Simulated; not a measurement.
# F6PdO2, LDA: a self-consistent calculation at fixed positions

Program: an electronic-structure code (development build), plane waves with its own PAW datasets. The cell is a known structure type with other elements put in, at an estimated volume. It was generated, and needn't be a real material.

## Input

Lengths are in Å, energies in eV and positions fractional. Keys for the starting density, mixing and convergence are left out.

```yaml
crystal:
  lattice:
    - [4.87458815, 0.0, 0.0]
    - [-1.02965023, 4.80493412, 0.0]
    - [-0.05465438, -1.00482866, 4.84328415]
  atoms:
    - { symbol: F, position: [0.306, 0.951, 0.202] }
    - { symbol: F, position: [0.694, 0.049, 0.798] }
    - { symbol: Pd, position: [0.0, 0.0, 0.0] }
    - { symbol: F, position: [0.227, 0.318, 0.909] }
    - { symbol: F, position: [0.773, 0.682, 0.091] }
    - { symbol: O, position: [0.459, 0.569, 0.448] }
    - { symbol: O, position: [0.541, 0.431, 0.552] }
    - { symbol: F, position: [0.083, 0.764, 0.679] }
    - { symbol: F, position: [0.917, 0.236, 0.321] }
kpoints:
  mp_grid: { grid: [4, 4, 4], shift: [0.5, 0.0, 0.5] }
magnetization:
  spin_polarized: false
scf:
  occupations: { method: fermi_dirac }
  lower_state_search: "off"
hamiltonian:
  pseudopotentials: { kind: paw }
  xc: lda
basis:
  ecutwfc: 420
```

## Result

- Free energy: -12701.7521 eV per cell, -1411.3058 eV per atom (its zero depends on the PAW datasets)
- Energy extrapolated to zero smearing: -12701.6018 eV per cell
- Valence electrons: 72
- k-points at the start of the run: 32
- Spin: not polarised

Electrons near each atom are the smooth valence density's integral over a sphere (radii in Å: F 0.96, Pd 1.40, O 0.95). The spheres may overlap, only waves up to 11 Å⁻¹ are summed, and the values aren't ionic charges.

| Atom | Electrons |
|---|---|
| F 1 | 6.62 |
| F 2 | 6.62 |
| Pd 3 | 18.58 |
| F 4 | 6.63 |
| F 5 | 6.63 |
| O 6 | 6.26 |
| O 7 | 6.26 |
| F 8 | 6.62 |
| F 9 | 6.62 |

Long-wave Fourier components of the smooth valence density, as its integral over the cell times exp(-iG·r), in electrons:

| h k l | d, Å | Re | Im |
|---|---|---|---|
| 0 0 1 | 4.843 | 14.1 | 0.00 |
| 1 0 0 | 4.759 | 13.3 | 0.00 |
| 0 1 0 | 4.705 | 13.3 | 0.00 |
| 0 1 -1 | 3.780 | 19.7 | 0.00 |
| 1 -1 0 | 3.779 | 17.7 | 0.00 |
| 1 0 -1 | 3.491 | 16.1 | 0.00 |
| 1 0 1 | 3.306 | 16.0 | 0.00 |
| 1 -1 1 | 3.169 | 12.6 | 0.00 |
| 0 1 1 | 3.077 | 17.2 | 0.00 |
| 1 1 0 | 3.034 | 14.7 | 0.00 |
| 1 -1 -1 | 2.820 | 13.1 | 0.00 |
| 1 1 -1 | 2.788 | 11.8 | 0.00 |
| 0 0 2 | 2.422 | 5.03 | 0.00 |
| 1 1 1 | 2.399 | -24.7 | 0.00 |

This state isn't known to be the ground state.
